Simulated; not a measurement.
# Br2, PBE: a self-consistent calculation at fixed positions

Program: an electronic-structure code (development build), plane waves with its own PAW datasets. The system is an isolated atom, molecule or cluster in a periodic box.

## Input

Lengths are in Å, energies in eV and positions fractional. Keys for the starting density, mixing and convergence are left out.

```yaml
crystal:
  lattice:
    - [10.012847, 0.0, 0.0]
    - [0.0, 10.012847, 0.0]
    - [0.0, 0.0, 10.012847]
  atoms:
    - { symbol: Br, position: [0.5, 0.5, 0.375594458], spin: 1.0 }
    - { symbol: Br, position: [0.5, 0.5, 0.624405542], spin: 1.0 }
kpoints:
  mp_grid: { grid: [1, 1, 1], shift: [0.0, 0.0, 0.0] }
magnetization:
  spin_polarized: true
scf:
  occupations: { method: fermi_dirac }
hamiltonian:
  pseudopotentials: { kind: paw }
  xc: pbe
basis:
  ecutwfc: 420
```

## Result

- Free energy: -5565.9079 eV per cell, -2782.9539 eV per atom (its zero depends on the PAW datasets)
- Energy extrapolated to zero smearing: -5565.9066 eV per cell
- Valence electrons: 14
- k-points at the start of the run: 1
- Spin: collinear, with every site's spin moment under 0.01 μB

Electrons near each atom are the smooth valence density's integral over a sphere (radii in Å: Br 1.40). The spheres may overlap, only waves up to 11 Å⁻¹ are summed, and the values aren't ionic charges.

| Atom | Electrons |
|---|---|
| Br 1 | 5.85 |
| Br 2 | 5.85 |

Long-wave Fourier components of the smooth valence density, as its integral over the cell times exp(-iG·r), in electrons:

| h k l | d, Å | Re | Im |
|---|---|---|---|
| 0 0 1 | 10.013 | -9.25 | 0.00 |
| 0 1 0 | 10.013 | -12.8 | 0.00 |
| 1 0 0 | 10.013 | -12.8 | 0.00 |
| 0 1 1 | 7.080 | 8.48 | 0.00 |
| 0 1 -1 | 7.080 | 8.48 | 0.00 |
| 1 0 1 | 7.080 | 8.48 | 0.00 |
| 1 0 -1 | 7.080 | 8.48 | 0.00 |
| 1 1 0 | 7.080 | 11.7 | 0.00 |
| 1 -1 0 | 7.080 | 11.7 | 0.00 |
| 1 1 1 | 5.781 | -7.77 | 0.00 |
| 1 1 -1 | 5.781 | -7.77 | 0.00 |
| 1 -1 1 | 5.781 | -7.77 | 0.00 |
| 1 -1 -1 | 5.781 | -7.77 | 0.00 |
| 0 0 2 | 5.006 | 0.13 | 0.00 |

This state isn't known to be the ground state.
